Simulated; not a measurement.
# BiHf2Sb2, r2SCAN: a self-consistent calculation at fixed positions

Program: an electronic-structure code (development build), plane waves with its own PAW datasets. The cell is a known structure type with other elements put in, at an estimated volume. It was generated, and needn't be a real material.

## Input

Lengths are in Å, energies in eV and positions fractional. Keys for the starting density, mixing and convergence are left out.

```yaml
crystal:
  lattice:
    - [-2.228318, 3.566997, 4.593417]
    - [4.456635, 0.0, 0.0]
    - [2.228318, 3.566997, -4.593417]
  atoms:
    - { symbol: Bi, position: [0.0, 0.0, 0.0] }
    - { symbol: Hf, position: [0.72021, 0.22021, 0.27979] }
    - { symbol: Hf, position: [0.27979, 0.77979, 0.72021] }
    - { symbol: Sb, position: [0.7016, 0.5, 0.7016] }
    - { symbol: Sb, position: [0.2984, 0.5, 0.2984] }
kpoints:
  mp_grid: { grid: [3, 5, 3], shift: [0.5, 0.0, 0.5] }
magnetization:
  spin_polarized: false
scf:
  occupations: { method: fermi_dirac }
  lower_state_search: "off"
hamiltonian:
  pseudopotentials: { kind: paw }
  xc: r2scan
basis:
  ecutwfc: 500
```

## Result

- Free energy: -56872.9109 eV per cell, -11374.5822 eV per atom (its zero depends on the PAW datasets)
- Energy extrapolated to zero smearing: -56872.8342 eV per cell
- Valence electrons: 97
- k-points at the start of the run: 16
- Spin: not polarised

Electrons near each atom are the smooth valence density's integral over a sphere (radii in Å: Bi 1.40, Hf 1.40, Sb 1.40). The spheres may overlap, only waves up to 11 Å⁻¹ are summed, and the values aren't ionic charges.

| Atom | Electrons |
|---|---|
| Bi 1 | 12.86 |
| Hf 2 | 23.58 |
| Hf 3 | 23.58 |
| Sb 4 | 13.13 |
| Sb 5 | 13.13 |

Long-wave Fourier components of the smooth valence density, as its integral over the cell times exp(-iG·r), in electrons:

| h k l | d, Å | Re | Im |
|---|---|---|---|
| 0 0 1 | 5.635 | -3.79 | 0.00 |
| 1 0 0 | 5.635 | -3.79 | 0.00 |
| 1 0 -1 | 4.593 | -5.24 | 0.00 |
| 1 -1 -1 | 4.010 | -4.02 | 0.00 |
| 0 1 0 | 4.010 | -4.01 | 0.00 |
| 0 1 1 | 3.780 | -23.3 | 0.00 |
| 1 -1 0 | 3.780 | -23.3 | 0.00 |
| 1 0 1 | 3.567 | 30.9 | 0.00 |
| 0 1 -1 | 2.919 | 44.3 | 0.00 |
| 1 1 0 | 2.919 | 44.3 | 0.00 |
| 1 -1 -2 | 2.919 | 44.3 | 0.00 |
| 2 -1 -1 | 2.919 | 44.3 | 0.00 |
| 0 0 2 | 2.817 | -37.1 | 0.00 |
| 2 0 0 | 2.817 | -37.1 | 0.00 |

This state isn't known to be the ground state.
